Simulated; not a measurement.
# ZrBr6K2, PBE: a self-consistent calculation at fixed positions

Program: an electronic-structure code (development build), plane waves with its own PAW datasets. The cell is a known structure type with other elements put in, at an estimated volume. It was generated, and needn't be a real material.

## Input

Lengths are in Å, energies in eV and positions fractional. Keys for the starting density, mixing and convergence are left out.

```yaml
crystal:
  lattice:
    - [0.0, 5.28806, 5.28806]
    - [5.28806, 0.0, 5.28806]
    - [5.28806, 5.28806, 0.0]
  atoms:
    - { symbol: Zr, position: [0.0, 0.0, 0.0] }
    - { symbol: Br, position: [0.761, 0.239, 0.239] }
    - { symbol: Br, position: [0.239, 0.761, 0.239] }
    - { symbol: Br, position: [0.239, 0.761, 0.761] }
    - { symbol: Br, position: [0.761, 0.239, 0.761] }
    - { symbol: Br, position: [0.239, 0.239, 0.761] }
    - { symbol: Br, position: [0.761, 0.761, 0.239] }
    - { symbol: K, position: [0.25, 0.25, 0.25] }
    - { symbol: K, position: [0.75, 0.75, 0.75] }
kpoints:
  mp_grid: { grid: [3, 3, 3], shift: [0.0, 0.0, 0.0] }
magnetization:
  spin_polarized: false
scf:
  occupations: { method: cold, width: 0.0136 }
  lower_state_search: "off"
hamiltonian:
  pseudopotentials: { kind: paw }
  xc: pbe
basis:
  ecutwfc: 420
```

## Result

- Free energy: -23972.4836 eV per cell, -2663.6093 eV per atom (its zero depends on the PAW datasets)
- Energy extrapolated to zero smearing: -23972.4836 eV per cell
- Valence electrons: 72
- k-points at the start of the run: 4
- Spin: not polarised

Electrons near each atom are the smooth valence density's integral over a sphere (radii in Å: Zr 1.40, Br 1.40, K 1.40). The spheres may overlap, only waves up to 11 Å⁻¹ are summed, and the values aren't ionic charges.

| Atom | Electrons |
|---|---|
| Zr 1 | 10.18 |
| Br 2 | 6.16 |
| Br 3 | 6.16 |
| Br 4 | 6.16 |
| Br 5 | 6.16 |
| Br 6 | 6.16 |
| Br 7 | 6.16 |
| K 8 | 7.78 |
| K 9 | 7.78 |

Long-wave Fourier components of the smooth valence density, as its integral over the cell times exp(-iG·r), in electrons:

| h k l | d, Å | Re | Im |
|---|---|---|---|
| 0 0 1 | 6.106 | 12.0 | 0.00 |
| 0 1 0 | 6.106 | 12.0 | 0.00 |
| 1 0 0 | 6.106 | 12.0 | 0.00 |
| 1 1 1 | 6.106 | 12.0 | 0.00 |
| 0 1 1 | 5.288 | 5.76 | 0.00 |
| 1 0 1 | 5.288 | 5.76 | 0.00 |
| 1 1 0 | 5.288 | 5.76 | 0.00 |
| 0 1 -1 | 3.739 | 11.2 | 0.00 |
| 1 0 -1 | 3.739 | 11.2 | 0.00 |
| 1 1 2 | 3.739 | 11.2 | 0.00 |
| 1 2 1 | 3.739 | 11.2 | 0.00 |
| 1 -1 0 | 3.739 | 11.2 | 0.00 |
| 2 1 1 | 3.739 | 11.2 | 0.00 |
| 0 1 2 | 3.189 | 5.76 | 0.00 |

This state isn't known to be the ground state.
